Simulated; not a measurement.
# CeReSnNi2, PBE: a self-consistent calculation at fixed positions

Program: an electronic-structure code (development build), plane waves with its own PAW datasets. The cell is a crystal's, with a point defect. It was generated, and needn't be a real material.

## Input

Lengths are in Å, energies in eV and positions fractional. Keys for the starting density, mixing and convergence are left out.

```yaml
crystal:
  lattice:
    - [0.004184, 4.207179, -0.001341]
    - [4.187583, 0.004184, 0.005158]
    - [2.089988, 2.107214, -4.818042]
  atoms:
    - { symbol: Ce, position: [0.930681, 0.97773, 0.075989] }
    - { symbol: Re, position: [0.41855, 0.341384, 0.213409] }
    - { symbol: Sn, position: [0.617834, 0.587974, 0.757322] }
    - { symbol: Ni, position: [0.785417, 0.254657, 0.444338] }
    - { symbol: Ni, position: [0.298193, 0.747728, 0.494357] }
kpoints:
  mp_grid: { grid: [5, 5, 4], shift: [0.5, 0.0, 0.5] }
magnetization:
  spin_polarized: false
scf:
  occupations: { method: fermi_dirac }
  lower_state_search: "off"
hamiltonian:
  pseudopotentials: { kind: paw }
  xc: pbe
basis:
  ecutwfc: 420
```

## Result

- Free energy: -35144.7595 eV per cell, -7028.9519 eV per atom (its zero depends on the PAW datasets)
- Energy extrapolated to zero smearing: -35144.6572 eV per cell
- Valence electrons: 77
- k-points at the start of the run: 50
- Spin: not polarised

Electrons near each atom are the smooth valence density's integral over a sphere (radii in Å: Ce 1.40, Re 1.40, Sn 1.40, Ni 1.38). The spheres may overlap, only waves up to 11 Å⁻¹ are summed, and the values aren't ionic charges.

| Atom | Electrons |
|---|---|
| Ce 1 | 9.61 |
| Re 2 | 14.29 |
| Sn 3 | 13.09 |
| Ni 4 | 18.09 |
| Ni 5 | 18.07 |

Long-wave Fourier components of the smooth valence density, as its integral over the cell times exp(-iG·r), in electrons:

| h k l | d, Å | Re | Im |
|---|---|---|---|
| 0 0 1 | 4.820 | -20.6 | -10.2 |
| 1 0 1 | 3.857 | -1.51 | 0.00 |
| 1 0 0 | 3.855 | -11.6 | 4.70 |
| 0 1 0 | 3.844 | -8.18 | -2.60 |
| 0 1 1 | 3.837 | -13.1 | -7.62 |
| 1 1 1 | 2.971 | -6.21 | 5.78 |
| 1 -1 0 | 2.965 | -6.78 | 2.82 |
| 1 0 2 | 2.554 | 2.69 | -2.24 |
| 1 0 -1 | 2.553 | 5.59 | 2.79 |
| 0 1 -1 | 2.552 | 15.1 | 2.21 |
| 0 1 2 | 2.546 | 15.1 | 2.76 |
| 1 1 0 | 2.530 | 28.9 | -4.90 |
| 1 -1 1 | 2.528 | 27.2 | -1.82 |
| 1 1 2 | 2.528 | 27.6 | 2.14 |

This state isn't known to be the ground state.
